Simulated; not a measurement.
# Ho2Cl2O4H4, r2SCAN: a self-consistent calculation at fixed positions

Program: an electronic-structure code (development build), plane waves with its own PAW datasets. The cell is a slab in vacuum. It was generated, and needn't be a real material.

## Input

Lengths are in Å, energies in eV and positions fractional. Keys for the starting density, mixing and convergence are left out.

```yaml
crystal:
  lattice:
    - [3.598418, 0.0, 0.0]
    - [-0.351271, -6.486515, 0.0]
    - [0.0, 0.0, 22.26588191]
  atoms:
    - { symbol: Ho, position: [0.718246, 0.867233, 0.60486313] }
    - { symbol: Ho, position: [0.227268, 0.789286, 0.45249875] }
    - { symbol: Cl, position: [0.20664, 0.183628, 0.5922517] }
    - { symbol: Cl, position: [0.710565, 0.457724, 0.46616967] }
    - { symbol: O, position: [0.20917, 0.711126, 0.5557916] }
    - { symbol: O, position: [0.729352, 0.947629, 0.50072301] }
    - { symbol: H, position: [0.197474, 0.563293, 0.56596531] }
    - { symbol: H, position: [0.734039, 0.103832, 0.49662302] }
    - { symbol: O, position: [0.236529, 0.120561, 0.40792744] }
    - { symbol: O, position: [0.735577, 0.816633, 0.38174998] }
    - { symbol: H, position: [0.221372, 0.227118, 0.43878828] }
    - { symbol: H, position: [0.702148, 0.424749, 0.61825002] }
kpoints:
  mp_grid: { grid: [5, 3, 1], shift: [0.5, 0.0, 0.0] }
magnetization:
  spin_polarized: false
scf:
  occupations: { method: fermi_dirac }
hamiltonian:
  pseudopotentials: { kind: paw }
  xc: r2scan
efield:
  axis: 3
  dipole_correction: true
  amplitude: -0.177
basis:
  ecutwfc: 500
```

## Result

- Free energy: -27164.8338 eV per cell, -2263.7362 eV per atom (its zero depends on the PAW datasets)
- Energy extrapolated to zero smearing: -27164.4377 eV per cell
- Valence electrons: 84
- k-points at the start of the run: 8
- Spin: not polarised

Electrons near each atom are the smooth valence density's integral over a sphere (radii in Å: Ho 1.40, Cl 1.28, O 0.95, H 0.66). The spheres may overlap, only waves up to 11 Å⁻¹ are summed, and the values aren't ionic charges.

| Atom | Electrons |
|---|---|
| Ho 1 | 18.87 |
| Ho 2 | 18.79 |
| Cl 3 | 6.23 |
| Cl 4 | 6.22 |
| O 5 | 5.88 |
| O 6 | 5.86 |
| H 7 | 1.00 |
| H 8 | 0.92 |
| O 9 | 5.63 |
| O 10 | 5.32 |
| H 11 | 1.03 |
| H 12 | 0.50 |

Long-wave Fourier components of the smooth valence density, as its integral over the cell times exp(-iG·r), in electrons:

| h k l | d, Å | Re | Im |
|---|---|---|---|
| 0 0 1 | 22.266 | -73.3 | 4.28 |
| 0 0 2 | 11.133 | 46.0 | -5.08 |
| 0 0 3 | 7.422 | -13.4 | 0.91 |
| 0 1 0 | 6.487 | 23.1 | 31.5 |
| 0 1 1 | 6.228 | -20.1 | -24.4 |
| 0 1 -1 | 6.228 | -18.0 | -31.2 |
| 0 1 2 | 5.605 | 9.99 | 13.1 |
| 0 1 -2 | 5.605 | 7.61 | 23.5 |
| 0 0 4 | 5.566 | -12.1 | 7.09 |
| 0 1 3 | 4.884 | 3.12 | -2.34 |
| 0 1 -3 | 4.884 | 2.87 | -11.5 |
| 0 0 5 | 4.453 | 23.4 | -15.9 |
| 0 1 4 | 4.224 | -14.3 | -3.79 |
| 0 1 -4 | 4.224 | -8.12 | -0.43 |

This state isn't known to be the ground state.
